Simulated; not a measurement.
# B6Cr2Th, r2SCAN with spin-orbit coupling: a self-consistent calculation at fixed positions

Program: an electronic-structure code (development build), plane waves with its own PAW datasets. The cell matches entry 1511595 of the Crystallography Open Database, at 1.010 times its volume per atom.

## Input

Lengths are in Å, energies in eV and positions fractional. Keys for the starting density, mixing and convergence are left out.

```yaml
crystal:
  lattice:
    - [-1.584267, 3.306493, 4.19595]
    - [3.168534, 0.0, 0.0]
    - [1.584267, 3.306493, -4.19595]
  atoms:
    - { symbol: B, position: [0.5396, 0.3031, 0.9334] }
    - { symbol: B, position: [0.0666, 0.3031, 0.4604] }
    - { symbol: B, position: [0.4604, 0.6969, 0.0666] }
    - { symbol: B, position: [0.9334, 0.6969, 0.5396] }
    - { symbol: Cr, position: [0.3459, 0.8459, 0.6541] }
    - { symbol: Cr, position: [0.6541, 0.1541, 0.3459] }
    - { symbol: Th, position: [0.0, 0.0, 0.0] }
    - { symbol: B, position: [0.6423, 0.5, 0.6423] }
    - { symbol: B, position: [0.3577, 0.5, 0.3577] }
kpoints:
  mp_grid: { grid: [4, 6, 4], shift: [0.0, 0.5, 0.0] }
magnetization:
  noncollinear: true
  spin_orbit: true
scf:
  occupations: { method: fermi_dirac, width: 0.1215 }
hamiltonian:
  pseudopotentials: { kind: paw_fr }
  xc: r2scan
basis:
  ecutwfc: 500
```

## Result

- Free energy: -20921.0488 eV per cell, -2324.5610 eV per atom (its zero depends on the PAW datasets)
- Energy extrapolated to zero smearing: -20920.9641 eV per cell
- Valence electrons: 58
- k-points at the start of the run: 30
- Spin: spinor wavefunctions, with every site's spin moment under 0.01 μB

Electrons near each atom are the smooth valence density's integral over a sphere (radii in Å: B 1.15, Cr 1.40, Th 1.40). The spheres may overlap, only waves up to 11 Å⁻¹ are summed, and the values aren't ionic charges.

| Atom | Electrons |
|---|---|
| B 1 | 3.29 |
| B 2 | 3.29 |
| B 3 | 3.29 |
| B 4 | 3.29 |
| Cr 5 | 14.20 |
| Cr 6 | 14.20 |
| Th 7 | 8.70 |
| B 8 | 3.35 |
| B 9 | 3.35 |

Long-wave Fourier components of the smooth valence density, as its integral over the cell times exp(-iG·r), in electrons:

| h k l | d, Å | Re | Im |
|---|---|---|---|
| 0 0 1 | 5.194 | -8.85 | 0.00 |
| 1 0 0 | 5.194 | -8.85 | 0.00 |
| 1 0 -1 | 4.196 | -3.86 | 0.00 |
| 1 0 1 | 3.307 | 17.6 | 0.00 |
| 0 1 0 | 2.964 | 9.64 | 0.00 |
| 1 -1 -1 | 2.964 | 9.64 | 0.00 |
| 0 1 1 | 2.857 | -12.8 | 0.00 |
| 1 -1 0 | 2.857 | -12.8 | 0.00 |
| 0 0 2 | 2.597 | -0.50 | 0.00 |
| 2 0 0 | 2.597 | -0.50 | 0.00 |
| 1 0 -2 | 2.576 | 17.8 | 0.00 |
| 2 0 -1 | 2.576 | 17.8 | 0.00 |
| 0 1 -1 | 2.362 | 8.47 | 0.00 |
| 1 1 0 | 2.362 | 8.47 | 0.00 |

This state isn't known to be the ground state.
